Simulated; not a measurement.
# Tm2Cl4, PBE +U: a self-consistent calculation at fixed positions

Program: an electronic-structure code (development build), plane waves with its own PAW datasets. The cell is a known structure type with other elements put in, at an estimated volume. It was generated, and needn't be a real material.

## Input

Lengths are in Å, energies in eV and positions fractional. Keys for the starting density, mixing and convergence are left out.

```yaml
crystal:
  lattice:
    - [3.34842746, 3.34842746, 0.0]
    - [-3.34842746, 3.34842746, 0.0]
    - [0.0, 0.0, 6.69685491]
  atoms:
    - { symbol: Tm, position: [0.0, 0.0, 0.0], spin: -0.34 }
    - { symbol: Tm, position: [0.5, 0.5, 0.5], spin: -0.34 }
    - { symbol: Cl, position: [0.5, 0.0, 0.25], spin: 0.6 }
    - { symbol: Cl, position: [0.0, 0.5, 0.75], spin: 0.6 }
    - { symbol: Cl, position: [0.5, 0.0, 0.75], spin: 0.6 }
    - { symbol: Cl, position: [0.0, 0.5, 0.25], spin: 0.6 }
kpoints:
  mp_grid: { grid: [4, 4, 3], shift: [0.5, 0.5, 0.5] }
magnetization:
  spin_polarized: true
scf:
  occupations: { method: fermi_dirac }
hamiltonian:
  pseudopotentials: { kind: paw }
  xc: pbe
  hubbard:
    projectors: all-electron-ortho-atomic
    sites: [{ species: Tm, l: f, u_eff: 4.54 }]
basis:
  ecutwfc: 420
```

## Result

- Free energy: -30154.1337 eV per cell, -5025.6889 eV per atom (its zero depends on the PAW datasets)
- Valence electrons: 74
- Spin: collinear
- Total spin moment of the cell: about -2.0 μB

Electrons near each atom are the smooth valence density's integral over a sphere (radii in Å: Tm 1.40, Cl 1.28). The spheres may overlap, only waves up to 11 Å⁻¹ are summed, and the values aren't ionic charges. The spin moments are the program's own, from other spheres that don't overlap.

| Atom | Electrons | Spin moment, μB |
|---|---|---|
| Tm 1 | 20.85 | -1.00 |
| Tm 2 | 20.85 | -1.00 |
| Cl 3 | 6.28 | 0.00 |
| Cl 4 | 6.28 | 0.00 |
| Cl 5 | 6.28 | 0.00 |
| Cl 6 | 6.28 | 0.00 |

Long-wave Fourier components of the smooth valence density, as the integral over the cell of the density times exp(-iG·r), in electrons:

| h k l | d, Å | Re | Im |
|---|---|---|---|
| 0 1 1 | 3.866 | 35.8 | 0.00 |
| 0 1 -1 | 3.866 | 35.8 | 0.00 |
| 1 0 1 | 3.866 | 35.8 | 0.00 |
| 1 0 -1 | 3.866 | 35.8 | 0.00 |
| 1 1 0 | 3.348 | 17.3 | 0.00 |
| 1 -1 0 | 3.348 | 17.3 | 0.00 |
| 0 0 2 | 3.348 | 17.3 | 0.00 |
| 0 2 0 | 2.368 | 36.5 | 0.00 |
| 2 0 0 | 2.368 | 36.5 | 0.00 |
| 1 1 2 | 2.368 | 36.5 | 0.00 |
| 1 1 -2 | 2.368 | 36.5 | 0.00 |
| 1 -1 2 | 2.368 | 36.5 | 0.00 |
| 1 -1 -2 | 2.368 | 36.5 | 0.00 |
| 1 2 1 | 2.019 | 23.8 | 0.00 |

This state isn't known to be the ground state. An open f shell has many self-consistent states, and a run often ends in a higher one.
